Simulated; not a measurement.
# YbCuGa3, PBE0: a self-consistent calculation at fixed positions

Program: an electronic-structure code (development build), plane waves with its own PAW datasets. The cell is a known structure type with other elements put in, at an estimated volume. It was generated, and needn't be a real material.

## Input

Lengths are in Å, energies in eV and positions fractional. Keys for the starting density, mixing and convergence are left out.

```yaml
crystal:
  lattice:
    - [0.0, 3.987704, 0.0]
    - [3.987704, 0.0, 0.0]
    - [1.993852, 1.993852, -5.079197]
  atoms:
    - { symbol: Yb, position: [0.1483, 0.1483, 0.7034] }
    - { symbol: Cu, position: [0.52047, 0.52047, 0.95906] }
    - { symbol: Ga, position: [0.89813, 0.39813, 0.20374] }
    - { symbol: Ga, position: [0.39813, 0.89813, 0.20374] }
    - { symbol: Ga, position: [0.74362, 0.74362, 0.51276] }
kpoints:
  mp_grid: { grid: [3, 3, 2], shift: [0, 0, 0] }
magnetization:
  spin_polarized: false
scf:
  occupations: { method: fermi_dirac }
hamiltonian:
  pseudopotentials: { kind: paw }
  xc: pbe0
basis:
  ecutwfc: 420
```

## Result

The hybrid ran on the mesh above. Its free energy and density were then corrected to a 5×5×4 mesh, by adding the change that a PBE run showed between the two meshes.

- Free energy: -31767.8584 eV per cell, -6353.5717 eV per atom (its zero depends on the PAW datasets)
- Valence electrons: 82
- k-points at the start of the run: 8
- Spin: not polarised

Electrons near each atom are the smooth valence density's integral over a sphere (radii in Å: Yb 1.40, Cu 1.40, Ga 1.40). The spheres may overlap, only waves up to 11 Å⁻¹ are summed, and the values aren't ionic charges.

| Atom | Electrons |
|---|---|
| Yb 1 | 22.16 |
| Cu 2 | 19.04 |
| Ga 3 | 12.27 |
| Ga 4 | 12.27 |
| Ga 5 | 12.34 |

Long-wave Fourier components of the smooth valence density, as its integral over the cell times exp(-iG·r), in electrons:

| h k l | d, Å | Re | Im |
|---|---|---|---|
| 0 0 1 | 5.079 | 5.92 | 3.53 |
| 0 1 0 | 3.712 | -5.20 | -2.64 |
| 0 1 1 | 3.712 | -5.19 | 2.65 |
| 1 0 0 | 3.712 | -5.20 | -2.64 |
| 1 0 1 | 3.712 | -5.19 | 2.65 |
| 1 1 1 | 2.820 | 21.3 | 0.00 |
| 1 -1 0 | 2.820 | 21.2 | 0.00 |
| 0 1 2 | 2.581 | -25.6 | 8.25 |
| 0 1 -1 | 2.581 | -25.6 | -8.26 |
| 1 0 2 | 2.581 | -25.6 | 8.25 |
| 1 0 -1 | 2.581 | -25.6 | -8.26 |
| 0 0 2 | 2.540 | -6.26 | -11.9 |
| 1 1 0 | 2.465 | -4.14 | -33.3 |
| 1 1 2 | 2.465 | -4.14 | 33.3 |

This state isn't known to be the ground state.
